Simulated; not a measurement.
# H2Na, a composed functional: a self-consistent calculation at fixed positions

Program: an electronic-structure code (development build), plane waves with its own PAW datasets. The cell is a known structure type with other elements put in, then strained and with its atoms displaced. It was generated, and needn't be a real material.

## Input

Lengths are in Å, energies in eV and positions fractional. Keys for the starting density, mixing and convergence are left out.

```yaml
crystal:
  lattice:
    - [-1.749635, 1.80091, 2.154236]
    - [1.812522, -1.826227, 2.22458]
    - [1.717187, 1.793778, -2.174427]
  atoms:
    - { symbol: H, position: [0.766052, 0.227155, 0.498514] }
    - { symbol: H, position: [0.246557, 0.770954, 0.592657] }
    - { symbol: Na, position: [0.037277, 0.019948, 0.040118] }
kpoints:
  mp_grid: { grid: [6, 6, 7], shift: [0.5, 0.5, 0.5] }
magnetization:
  spin_polarized: false
scf:
  occupations: { method: gaussian, width: 0.0735 }
  lower_state_search: "off"
hamiltonian:
  pseudopotentials: { kind: paw }
  xc: { exchange: { pbe: 0.68, b88: 0.32 }, correlation: pbe }
basis:
  ecutwfc: 420
```

## Result

- Free energy: -1516.8614 eV per cell, -505.6205 eV per atom (its zero depends on the PAW datasets)
- Energy extrapolated to zero smearing: -1516.8605 eV per cell
- Valence electrons: 11
- k-points at the start of the run: 126
- Spin: not polarised

Electrons near each atom are the smooth valence density's integral over a sphere (radii in Å: H 0.66, Na 1.40). The spheres may overlap, only waves up to 11 Å⁻¹ are summed, and the values aren't ionic charges.

| Atom | Electrons |
|---|---|
| H 1 | 0.58 |
| H 2 | 0.58 |
| Na 3 | 8.62 |

Long-wave Fourier components of the smooth valence density, as its integral over the cell times exp(-iG·r), in electrons:

| h k l | d, Å | Re | Im |
|---|---|---|---|
| 0 1 -1 | 2.793 | 6.62 | 0.88 |
| 0 1 0 | 2.786 | 6.60 | -0.81 |
| 1 0 0 | 2.763 | 6.34 | -1.49 |
| 1 0 -1 | 2.710 | 5.94 | 0.01 |
| 1 -1 0 | 2.541 | 4.94 | -0.61 |
| 0 0 1 | 2.495 | 4.83 | -1.21 |
| 1 1 -1 | 2.189 | 4.75 | -0.84 |
| 1 -1 1 | 1.797 | 5.22 | -1.95 |
| 1 -1 -1 | 1.764 | 5.32 | 0.83 |
| 0 2 -1 | 1.682 | 5.13 | 0.18 |
| 1 1 0 | 1.656 | 4.77 | -1.60 |
| 2 0 -1 | 1.635 | 4.83 | -0.85 |
| 1 1 -2 | 1.635 | 4.80 | 0.89 |
| 1 -2 1 | 1.525 | 3.98 | -0.96 |

This state isn't known to be the ground state.
